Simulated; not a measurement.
# K4Cu2Cl4Cr4, PBE: a self-consistent calculation at fixed positions

Program: an electronic-structure code (development build), plane waves with its own PAW datasets. The cell is a known structure type with other elements put in, then strained and with its atoms displaced. It was generated, and needn't be a real material.

## Input

Lengths are in Å, energies in eV and positions fractional. Keys for the starting density, mixing and convergence are left out.

```yaml
crystal:
  lattice:
    - [-0.000167, 6.674142, -0.000106]
    - [7.489454, -3.337259, -0.000185]
    - [0.000212, 0.000106, -6.690265]
  atoms:
    - { symbol: K, position: [0.381662, 0.746362, 0.998418] }
    - { symbol: K, position: [0.133063, 0.257889, 0.499466] }
    - { symbol: K, position: [0.641133, 0.260255, 0.009649] }
    - { symbol: K, position: [0.884146, 0.757412, 0.488644] }
    - { symbol: Cu, position: [0.004953, 0.017502, 0.010492] }
    - { symbol: Cu, position: [0.508396, 0.001254, 0.515289] }
    - { symbol: Cl, position: [0.221703, 0.0076, 0.796264] }
    - { symbol: Cl, position: [0.283073, 0.993754, 0.283687] }
    - { symbol: Cl, position: [0.780856, 0.012064, 0.219842] }
    - { symbol: Cl, position: [0.719511, 0.013998, 0.719027] }
    - { symbol: Cr, position: [0.143365, 0.306873, 0.019173] }
    - { symbol: Cr, position: [0.349501, 0.683027, 0.520307] }
    - { symbol: Cr, position: [0.849887, 0.680811, 0.003363] }
    - { symbol: Cr, position: [0.655173, 0.315126, 0.489191] }
kpoints:
  mp_grid: { grid: [3, 3, 3], shift: [0.0, 0.5, 0.5] }
magnetization:
  spin_polarized: false
scf:
  occupations: { method: fermi_dirac }
  lower_state_search: "off"
hamiltonian:
  pseudopotentials: { kind: paw }
  xc: pbe
basis:
  ecutwfc: 420
```

## Result

- Free energy: -37212.6076 eV per cell, -2658.0434 eV per atom (its zero depends on the PAW datasets)
- Energy extrapolated to zero smearing: -37211.8343 eV per cell
- Valence electrons: 158
- k-points at the start of the run: 14
- Spin: not polarised

Electrons near each atom are the smooth valence density's integral over a sphere (radii in Å: K 1.40, Cu 1.40, Cl 1.28, Cr 1.40). The spheres may overlap, only waves up to 11 Å⁻¹ are summed, and the values aren't ionic charges.

| Atom | Electrons |
|---|---|
| K 1 | 7.91 |
| K 2 | 7.92 |
| K 3 | 7.94 |
| K 4 | 7.91 |
| Cu 5 | 19.42 |
| Cu 6 | 19.43 |
| Cl 7 | 6.36 |
| Cl 8 | 6.32 |
| Cl 9 | 6.41 |
| Cl 10 | 6.51 |
| Cr 11 | 13.00 |
| Cr 12 | 12.86 |
| Cr 13 | 12.83 |
| Cr 14 | 12.85 |

Long-wave Fourier components of the smooth valence density, as its integral over the cell times exp(-iG·r), in electrons:

| h k l | d, Å | Re | Im |
|---|---|---|---|
| 0 1 0 | 7.489 | 39.6 | -3.63 |
| 0 0 1 | 6.690 | 0.53 | -1.60 |
| 1 -1 0 | 6.096 | -1.40 | 2.75 |
| 1 0 0 | 6.096 | 0.99 | 1.07 |
| 0 1 1 | 4.990 | -2.68 | -1.25 |
| 0 1 -1 | 4.989 | 2.98 | -2.69 |
| 1 0 1 | 4.506 | 43.8 | -4.84 |
| 1 -1 1 | 4.506 | 37.3 | -3.33 |
| 1 -1 -1 | 4.506 | 40.3 | 3.86 |
| 1 0 -1 | 4.506 | 40.9 | 3.76 |
| 1 -2 0 | 3.998 | -1.38 | 3.68 |
| 1 1 0 | 3.998 | 1.40 | -2.85 |
| 0 2 0 | 3.745 | -3.72 | -4.92 |
| 1 -2 -1 | 3.432 | 7.82 | 3.57 |

This state isn't known to be the ground state.
